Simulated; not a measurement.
# O2NaCu, PBE0: a self-consistent calculation at fixed positions

Program: an electronic-structure code (development build), plane waves with its own PAW datasets. The cell matches entry 1527508 of the Crystallography Open Database, at 0.999 times its volume per atom.

## Input

Lengths are in Å, energies in eV and positions fractional. Keys for the starting density, mixing and convergence are left out.

```yaml
crystal:
  lattice:
    - [2.7472737, 0.0, 0.0]
    - [-4.12127046, 5.24473345, 0.0]
    - [-1.37511646, -0.03356113, 3.17601036]
  atoms:
    - { symbol: O, position: [0.805, 0.23, 0.92] }
    - { symbol: O, position: [0.195, 0.77, 0.08] }
    - { symbol: Na, position: [0.5, 0.5, 0.5] }
    - { symbol: Cu, position: [0.0, 0.0, 0.0], spin: 1.0 }
kpoints:
  mp_grid: { grid: [5, 2, 3], shift: [0, 0, 0] }
magnetization:
  spin_polarized: true
scf:
  occupations: { method: fermi_dirac }
hamiltonian:
  pseudopotentials: { kind: paw }
  xc: pbe0
basis:
  ecutwfc: 420
```

## Result

The hybrid ran on the mesh above. Its free energy and density were then corrected to a 9×4×6 mesh, by adding the change that a PBE run showed between the two meshes.

- Free energy: -9244.2570 eV per cell, -2311.0643 eV per atom (its zero depends on the PAW datasets)
- Valence electrons: 40
- k-points at the start of the run: 16
- Spin: collinear, with every site's spin moment under 0.01 μB

Electrons near each atom are the smooth valence density's integral over a sphere (radii in Å: O 0.95, Na 1.40, Cu 1.40). The spheres may overlap, only waves up to 11 Å⁻¹ are summed, and the values aren't ionic charges.

| Atom | Electrons |
|---|---|
| O 1 | 5.67 |
| O 2 | 5.67 |
| Na 3 | 8.47 |
| Cu 4 | 19.72 |

Long-wave Fourier components of the smooth valence density, as its integral over the cell times exp(-iG·r), in electrons:

| h k l | d, Å | Re | Im |
|---|---|---|---|
| 0 1 0 | 5.244 | 10.5 | 0.00 |
| 0 0 1 | 3.176 | 16.0 | 0.00 |
| 0 1 -1 | 2.729 | 17.0 | 0.00 |
| 0 1 1 | 2.704 | 24.9 | 0.00 |
| 0 2 0 | 2.622 | 11.8 | 0.00 |
| 1 -1 -1 | 2.454 | 2.58 | 0.00 |
| 1 -2 0 | 2.454 | 2.58 | 0.00 |
| 1 -2 -1 | 2.450 | 12.2 | 0.00 |
| 1 -1 0 | 2.449 | 12.2 | 0.00 |
| 1 0 -1 | 2.049 | 21.8 | 0.00 |
| 1 -3 0 | 2.049 | 21.8 | 0.00 |
| 1 -3 -1 | 2.041 | 8.24 | 0.00 |
| 1 0 0 | 2.041 | 8.24 | 0.00 |
| 0 2 -1 | 2.033 | 0.18 | 0.00 |

This state isn't known to be the ground state.
